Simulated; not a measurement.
# Cu4O2, B3LYP: a self-consistent calculation at fixed positions

Program: an electronic-structure code (development build), plane waves with its own PAW datasets. The cell matches entry 1000063 of the Crystallography Open Database, at 1.017 times its volume per atom.

## Input

Lengths are in Å, energies in eV and positions fractional. Keys for the starting density, mixing and convergence are left out.

```yaml
crystal:
  lattice:
    - [4.276427, 0.0, 0.0]
    - [0.0, 4.276427, 0.0]
    - [0.0, 0.0, 4.276427]
  atoms:
    - { symbol: Cu, position: [0.25, 0.25, 0.25], spin: 1.0 }
    - { symbol: Cu, position: [0.75, 0.75, 0.25], spin: 1.0 }
    - { symbol: Cu, position: [0.25, 0.75, 0.75], spin: 1.0 }
    - { symbol: Cu, position: [0.75, 0.25, 0.75], spin: 1.0 }
    - { symbol: O, position: [0.0, 0.0, 0.0], spin: 0.0 }
    - { symbol: O, position: [0.5, 0.5, 0.5], spin: 0.0 }
kpoints:
  mp_grid: { grid: [3, 3, 3], shift: [0, 0, 0] }
magnetization:
  spin_polarized: true
scf:
  occupations: { method: fermi_dirac }
hamiltonian:
  pseudopotentials: { kind: paw }
  xc: b3lyp
basis:
  ecutwfc: 420
```

## Result

The hybrid ran on the mesh above. Its free energy and density were then corrected to a 4×4×4 mesh, by adding the change that a BLYP run showed between the two meshes.

- Free energy: -27666.0666 eV per cell, -4611.0111 eV per atom (its zero depends on the PAW datasets)
- Valence electrons: 88
- k-points at the start of the run: 4
- Spin: collinear, with every site's spin moment under 0.01 μB

Electrons near each atom are the smooth valence density's integral over a sphere (radii in Å: Cu 1.40, O 0.95). The spheres may overlap, only waves up to 11 Å⁻¹ are summed, and the values aren't ionic charges.

| Atom | Electrons |
|---|---|
| Cu 1 | 19.06 |
| Cu 2 | 19.06 |
| Cu 3 | 19.06 |
| Cu 4 | 19.06 |
| O 5 | 5.81 |
| O 6 | 5.81 |

Long-wave Fourier components of the smooth valence density, as its integral over the cell times exp(-iG·r), in electrons:

| h k l | d, Å | Re | Im |
|---|---|---|---|
| 0 1 1 | 3.024 | 8.91 | 0.00 |
| 0 1 -1 | 3.024 | 8.91 | 0.00 |
| 1 0 1 | 3.024 | 8.91 | 0.00 |
| 1 0 -1 | 3.024 | 8.91 | 0.00 |
| 1 1 0 | 3.024 | 8.91 | 0.00 |
| 1 -1 0 | 3.024 | 8.91 | 0.00 |
| 1 1 1 | 2.469 | 0.00 | 52.9 |
| 1 1 -1 | 2.469 | 0.00 | -52.9 |
| 1 -1 1 | 2.469 | 0.00 | -52.9 |
| 1 -1 -1 | 2.469 | 0.00 | 52.9 |
| 0 0 2 | 2.138 | -41.6 | 0.00 |
| 0 2 0 | 2.138 | -41.6 | 0.00 |
| 2 0 0 | 2.138 | -41.6 | 0.00 |
| 1 1 2 | 1.746 | 4.94 | 0.00 |

This state isn't known to be the ground state.
